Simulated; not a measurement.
# C2H6, r2SCAN: a self-consistent calculation at fixed positions

Program: an electronic-structure code (development build), plane waves with its own PAW datasets. The system is an isolated atom, molecule or cluster in a periodic box.

## Input

Lengths are in Å, energies in eV and positions fractional. Keys for the starting density, mixing and convergence are left out.

```yaml
crystal:
  lattice:
    - [12.833279, 0.0, 0.0]
    - [0.0, 12.760672, 0.0]
    - [0.0, 0.0, 13.245905]
  atoms:
    - { symbol: C, position: [0.464284641, 0.520787987, 0.441423889] }
    - { symbol: C, position: [0.505099742, 0.486444062, 0.545074557] }
    - { symbol: H, position: [0.530040158, 0.545755832, 0.399131921] }
    - { symbol: H, position: [0.424834984, 0.45773298, 0.406745965] }
    - { symbol: H, position: [0.411965132, 0.58569084, 0.451439086] }
    - { symbol: H, position: [0.588034868, 0.474542288, 0.540821786] }
    - { symbol: H, position: [0.468805386, 0.41430916, 0.566495109] }
    - { symbol: H, position: [0.489843729, 0.544636412, 0.600868079] }
kpoints:
  mp_grid: { grid: [1, 1, 1], shift: [0.0, 0.0, 0.0] }
magnetization:
  spin_polarized: false
scf:
  occupations: { method: methfessel_paxton, width: 0.1155 }
  lower_state_search: "off"
hamiltonian:
  pseudopotentials: { kind: paw }
  xc: r2scan
basis:
  ecutwfc: 500
```

## Result

- Free energy: -600.4655 eV per cell, -75.0582 eV per atom (its zero depends on the PAW datasets)
- Energy extrapolated to zero smearing: -600.4655 eV per cell
- Valence electrons: 14
- k-points at the start of the run: 1
- Spin: not polarised

Electrons near each atom are the smooth valence density's integral over a sphere (radii in Å: C 1.06, H 0.66). The spheres may overlap, only waves up to 11 Å⁻¹ are summed, and the values aren't ionic charges.

| Atom | Electrons |
|---|---|
| C 1 | 4.72 |
| C 2 | 4.70 |
| H 3 | 0.92 |
| H 4 | 0.93 |
| H 5 | 0.90 |
| H 6 | 0.90 |
| H 7 | 0.91 |
| H 8 | 0.92 |

Long-wave Fourier components of the smooth valence density, as its integral over the cell times exp(-iG·r), in electrons:

| h k l | d, Å | Re | Im |
|---|---|---|---|
| 0 0 1 | 13.246 | -12.5 | -0.50 |
| 1 0 0 | 12.833 | -13.1 | -1.25 |
| 0 1 0 | 12.761 | -13.2 | 0.31 |
| 1 0 1 | 9.217 | 11.1 | 1.49 |
| 1 0 -1 | 9.217 | 12.4 | 0.70 |
| 0 1 1 | 9.190 | 12.3 | 0.23 |
| 0 1 -1 | 9.190 | 11.3 | -0.72 |
| 1 1 0 | 9.049 | 12.6 | 0.85 |
| 1 -1 0 | 9.049 | 12.1 | 1.39 |
| 1 1 1 | 7.472 | -11.2 | -1.18 |
| 1 1 -1 | 7.472 | -11.4 | -0.36 |
| 1 -1 1 | 7.472 | -9.73 | -1.53 |
| 1 -1 -1 | 7.472 | -11.9 | -0.85 |
| 0 0 2 | 6.623 | 8.73 | 0.72 |

This state isn't known to be the ground state.
